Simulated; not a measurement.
# Ca2IP, PBE: a self-consistent calculation at fixed positions

Program: an electronic-structure code (development build), plane waves with its own PAW datasets. The cell is disordered. It was generated, and needn't be a real material.

## Input

Lengths are in Å, energies in eV and positions fractional. Keys for the starting density, mixing and convergence are left out.

```yaml
crystal:
  lattice:
    - [4.273332, 0.126154, -0.023971]
    - [-0.516674, 5.77991, 0.084782]
    - [-1.006502, 0.250239, 4.998005]
  atoms:
    - { symbol: Ca, position: [0.042773, 0.432915, 0.541456] }
    - { symbol: Ca, position: [0.385283, 0.749022, 0.065656] }
    - { symbol: I, position: [0.778691, 0.918711, 0.613582] }
    - { symbol: P, position: [0.967665, 0.148398, 0.072499] }
kpoints:
  mp_grid: { grid: [4, 3, 4], shift: [0.5, 0.0, 0.5] }
magnetization:
  spin_polarized: false
scf:
  occupations: { method: fermi_dirac }
  lower_state_search: "off"
hamiltonian:
  pseudopotentials: { kind: paw }
  xc: pbe
basis:
  ecutwfc: 420
```

## Result

- Free energy: -11903.4409 eV per cell, -2975.8602 eV per atom (its zero depends on the PAW datasets)
- Energy extrapolated to zero smearing: -11903.4246 eV per cell
- Valence electrons: 42
- k-points at the start of the run: 24
- Spin: not polarised

Electrons near each atom are the smooth valence density's integral over a sphere (radii in Å: Ca 1.40, I 1.40, P 1.39). The spheres may overlap, only waves up to 11 Å⁻¹ are summed, and the values aren't ionic charges.

| Atom | Electrons |
|---|---|
| Ca 1 | 8.41 |
| Ca 2 | 8.41 |
| I 3 | 15.14 |
| P 4 | 4.29 |

Long-wave Fourier components of the smooth valence density, as the integral over the cell of the density times exp(-iG·r), in electrons:

| h k l | d, Å | Re | Im |
|---|---|---|---|
| 0 1 0 | 5.779 | 7.58 | 8.60 |
| 0 0 1 | 4.988 | -7.43 | 6.21 |
| 1 0 0 | 4.184 | 6.80 | 6.65 |
| 0 1 1 | 3.914 | -2.22 | 6.76 |
| 0 1 -1 | 3.651 | 0.77 | -2.36 |
| 1 0 -1 | 3.571 | -1.17 | -14.2 |
| 1 -1 0 | 3.463 | -0.67 | 19.5 |
| 1 1 0 | 3.319 | -4.07 | 3.36 |
| 1 -1 -1 | 3.165 | 0.15 | -8.49 |
| 1 0 1 | 2.933 | -16.1 | -5.49 |
| 1 1 -1 | 2.925 | 20.1 | -5.43 |
| 0 2 0 | 2.889 | 2.65 | 10.9 |
| 1 1 1 | 2.626 | 3.71 | -14.7 |
| 1 -1 1 | 2.605 | -6.40 | -0.14 |

This state isn't known to be the ground state.
